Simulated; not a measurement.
# Cu3SbS4, r2SCAN +U: a self-consistent calculation at fixed positions

Program: an electronic-structure code (development build), plane waves with its own PAW datasets. The cell is a slab in vacuum. It was generated, and needn't be a real material.

## Input

Lengths are in Å, energies in eV and positions fractional. Keys for the starting density, mixing and convergence are left out.

```yaml
crystal:
  lattice:
    - [6.575537, 0.0, 0.0]
    - [-2.118246, 6.206497, 0.0]
    - [0.0, 0.0, 19.30568562]
  atoms:
    - { symbol: Cu, position: [0.867693, 0.869873, 0.5597152], spin: 1.0 }
    - { symbol: Sb, position: [0.387033, 0.373037, 0.549759] }
    - { symbol: S, position: [0.001771, 0.21772, 0.55058031] }
    - { symbol: S, position: [0.029985, 0.731332, 0.4562232] }
    - { symbol: S, position: [0.479098, 0.738185, 0.55215144] }
    - { symbol: S, position: [0.54226, 0.260927, 0.4402848] }
    - { symbol: Cu, position: [0.378099, 0.884688, 0.44862221], spin: -1.0 }
    - { symbol: Cu, position: [0.866586, 0.38197, 0.45748085], spin: 1.0 }
kpoints:
  mp_grid: { grid: [3, 3, 1], shift: [0.5, 0.5, 0.0] }
magnetization:
  spin_polarized: true
scf:
  occupations: { method: fermi_dirac }
hamiltonian:
  pseudopotentials: { kind: paw }
  xc: r2scan
  hubbard:
    projectors: all-electron-ortho-atomic
    sites: [{ species: Cu, l: d, u_eff: 6.83 }]
efield:
  axis: 3
  dipole_correction: true
  amplitude: -0.041
basis:
  ecutwfc: 500
```

## Result

- Free energy: -30012.9066 eV per cell, -3751.6133 eV per atom (its zero depends on the PAW datasets)
- Energy extrapolated to zero smearing: -30012.8430 eV per cell
- Valence electrons: 96
- k-points at the start of the run: 5
- Spin: collinear
- Total spin moment of the cell: about 0.3 μB

Electrons near each atom are the smooth valence density's integral over a sphere (radii in Å: Cu 1.40, Sb 1.40, S 1.32). The spheres may overlap, only waves up to 11 Å⁻¹ are summed, and the values aren't ionic charges. The spin moments are the program's own, from other spheres that don't overlap.

| Atom | Electrons | Spin moment, μB |
|---|---|---|
| Cu 1 | 18.44 | 0.01 |
| Sb 2 | 13.12 | -0.01 |
| S 3 | 5.37 | 0.01 |
| S 4 | 5.27 | 0.17 |
| S 5 | 5.37 | 0.02 |
| S 6 | 5.42 | -0.02 |
| Cu 7 | 18.52 | 0.04 |
| Cu 8 | 18.86 | 0.03 |

Long-wave Fourier components of the smooth valence density, as its integral over the cell times exp(-iG·r), in electrons:

| h k l | d, Å | Re | Im |
|---|---|---|---|
| 0 0 1 | 19.306 | -89.9 | 0.44 |
| 0 0 2 | 9.653 | 73.0 | -0.27 |
| 0 0 3 | 6.435 | -49.0 | -0.87 |
| 1 0 0 | 6.223 | 1.53 | 5.25 |
| 0 1 0 | 6.207 | 3.05 | 3.58 |
| 1 0 1 | 5.923 | -3.81 | -2.27 |
| 1 0 -1 | 5.923 | 0.57 | -7.60 |
| 0 1 1 | 5.909 | -4.36 | -1.72 |
| 0 1 -1 | 5.909 | -0.64 | -4.56 |
| 1 -1 0 | 5.341 | -6.63 | -3.10 |
| 1 0 2 | 5.230 | 5.76 | -0.67 |
| 1 0 -2 | 5.230 | -2.13 | 8.75 |
| 0 1 2 | 5.221 | 4.30 | -0.77 |
| 0 1 -2 | 5.221 | -2.40 | 4.51 |

This state isn't known to be the ground state.
